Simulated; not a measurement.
# AuY, PBE: a self-consistent calculation at fixed positions

Program: an electronic-structure code (development build), plane waves with its own PAW datasets. The cell is strained, with displaced atoms. It was generated, and needn't be a real material.

## Input

Lengths are in Å, energies in eV and positions fractional. Keys for the starting density, mixing and convergence are left out.

```yaml
crystal:
  lattice:
    - [3.53637, 0.055906, -0.014705]
    - [0.055906, 3.546468, 0.002913]
    - [-0.014705, 0.002913, 3.551944]
  atoms:
    - { symbol: Au, position: [0.969863, 0.003083, 0.980029] }
    - { symbol: "Y", position: [0.543704, 0.456509, 0.544335] }
kpoints:
  mp_grid: { grid: [5, 5, 5], shift: [0.5, 0.5, 0.5] }
magnetization:
  spin_polarized: false
scf:
  occupations: { method: cold, width: 0.0842 }
  lower_state_search: "off"
hamiltonian:
  pseudopotentials: { kind: paw }
  xc: pbe
basis:
  ecutwfc: 420
```

## Result

- Free energy: -16999.3595 eV per cell, -8499.6797 eV per atom (its zero depends on the PAW datasets)
- Energy extrapolated to zero smearing: -16999.3597 eV per cell
- Valence electrons: 30
- k-points at the start of the run: 63
- Spin: not polarised

Electrons near each atom are the smooth valence density's integral over a sphere (radii in Å: Au 1.40, Y 1.40). The spheres may overlap, only waves up to 11 Å⁻¹ are summed, and the values aren't ionic charges.

| Atom | Electrons |
|---|---|
| Au 1 | 17.97 |
| Y 2 | 8.97 |

Long-wave Fourier components of the smooth valence density, as its integral over the cell times exp(-iG·r), in electrons:

| h k l | d, Å | Re | Im |
|---|---|---|---|
| 0 0 1 | 3.552 | 7.27 | 3.43 |
| 0 1 0 | 3.545 | 7.36 | -1.97 |
| 1 0 0 | 3.535 | 7.12 | 4.24 |
| 1 1 0 | 2.544 | 14.0 | 1.67 |
| 1 0 -1 | 2.516 | 13.9 | 0.64 |
| 0 1 1 | 2.511 | 13.8 | 1.01 |
| 0 1 -1 | 2.507 | 13.1 | 0.75 |
| 1 0 1 | 2.495 | 12.6 | 0.85 |
| 1 -1 0 | 2.465 | 12.7 | -0.11 |
| 1 1 -1 | 2.073 | 4.37 | -0.52 |
| 1 1 1 | 2.063 | 4.03 | 2.98 |
| 1 -1 -1 | 2.032 | 4.22 | 1.39 |
| 1 -1 1 | 2.018 | 4.62 | 4.49 |
| 0 0 2 | 1.776 | 7.22 | 0.29 |

This state isn't known to be the ground state.
